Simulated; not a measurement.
# Li2Eu2N4, PBE +U: a self-consistent calculation at fixed positions

Program: an electronic-structure code (development build), plane waves with its own PAW datasets. The cell is a known structure type with other elements put in, at an estimated volume. It was generated, and needn't be a real material.

## Input

Lengths are in Å, energies in eV and positions fractional. Keys for the starting density, mixing and convergence are left out.

```yaml
crystal:
  lattice:
    - [0.0, 4.58539304, 0.0]
    - [4.58539304, 0.0, 0.0]
    - [2.29269652, 2.29269652, -5.76664723]
  atoms:
    - { symbol: Li, position: [0.625, 0.375, 0.25] }
    - { symbol: Li, position: [0.375, 0.625, 0.75] }
    - { symbol: Eu, position: [0.875, 0.125, 0.75] }
    - { symbol: Eu, position: [0.125, 0.875, 0.25] }
    - { symbol: "N", position: [0.33425, 0.08425, 0.8315] }
    - { symbol: "N", position: [0.08425, 0.33425, 0.3315] }
    - { symbol: "N", position: [0.66575, 0.91575, 0.1685] }
    - { symbol: "N", position: [0.91575, 0.66575, 0.6685] }
kpoints:
  mp_grid: { grid: [4, 4, 3], shift: [0.5, 0.5, 0.0] }
magnetization:
  spin_polarized: true
scf:
  occupations: { method: gaussian, width: 0.0109 }
hamiltonian:
  pseudopotentials: { kind: paw }
  xc: pbe
  hubbard:
    projectors: all-electron-ortho-atomic
    sites: [{ species: Eu, l: f, u_eff: 2.92 }]
basis:
  ecutwfc: 420
```

## Result

- Free energy: -19477.3694 eV per cell, -2434.6712 eV per atom (its zero depends on the PAW datasets)
- Energy extrapolated to zero smearing: -19477.3693 eV per cell
- Valence electrons: 60
- k-points at the start of the run: 16
- Spin: collinear
- Total spin moment of the cell: about 10.0 μB

Electrons near each atom are the smooth valence density's integral over a sphere (radii in Å: Li 1.40, Eu 1.40, N 1.02). The spheres may overlap, only waves up to 11 Å⁻¹ are summed, and the values aren't ionic charges. The spin moments are the program's own, from other spheres that don't overlap.

| Atom | Electrons | Spin moment, μB |
|---|---|---|
| Li 1 | 2.67 | -0.01 |
| Li 2 | 2.67 | -0.01 |
| Eu 3 | 15.01 | 6.08 |
| Eu 4 | 15.01 | 6.08 |
| N 5 | 4.61 | -0.59 |
| N 6 | 4.61 | -0.59 |
| N 7 | 4.61 | -0.59 |
| N 8 | 4.61 | -0.59 |

Long-wave Fourier components of the smooth valence density, as its integral over the cell times exp(-iG·r), in electrons:

| h k l | d, Å | Re | Im |
|---|---|---|---|
| 0 1 0 | 4.261 | 17.5 | 0.00 |
| 0 1 1 | 4.261 | 17.5 | 0.00 |
| 1 0 0 | 4.261 | 17.5 | 0.00 |
| 1 0 1 | 4.261 | -17.5 | 0.00 |
| 0 1 2 | 2.946 | -4.18 | 0.00 |
| 0 1 -1 | 2.946 | -4.18 | 0.00 |
| 1 0 2 | 2.946 | -4.18 | 0.00 |
| 1 0 -1 | 2.946 | 4.18 | 0.00 |
| 0 0 2 | 2.883 | -29.2 | 0.00 |
| 1 1 0 | 2.826 | 10.5 | 0.00 |
| 1 1 2 | 2.826 | -10.5 | 0.00 |
| 1 -1 1 | 2.826 | -10.5 | 0.00 |
| 1 -1 -1 | 2.826 | 10.5 | 0.00 |
| 0 2 1 | 2.293 | 27.6 | 0.00 |

This state isn't known to be the ground state.
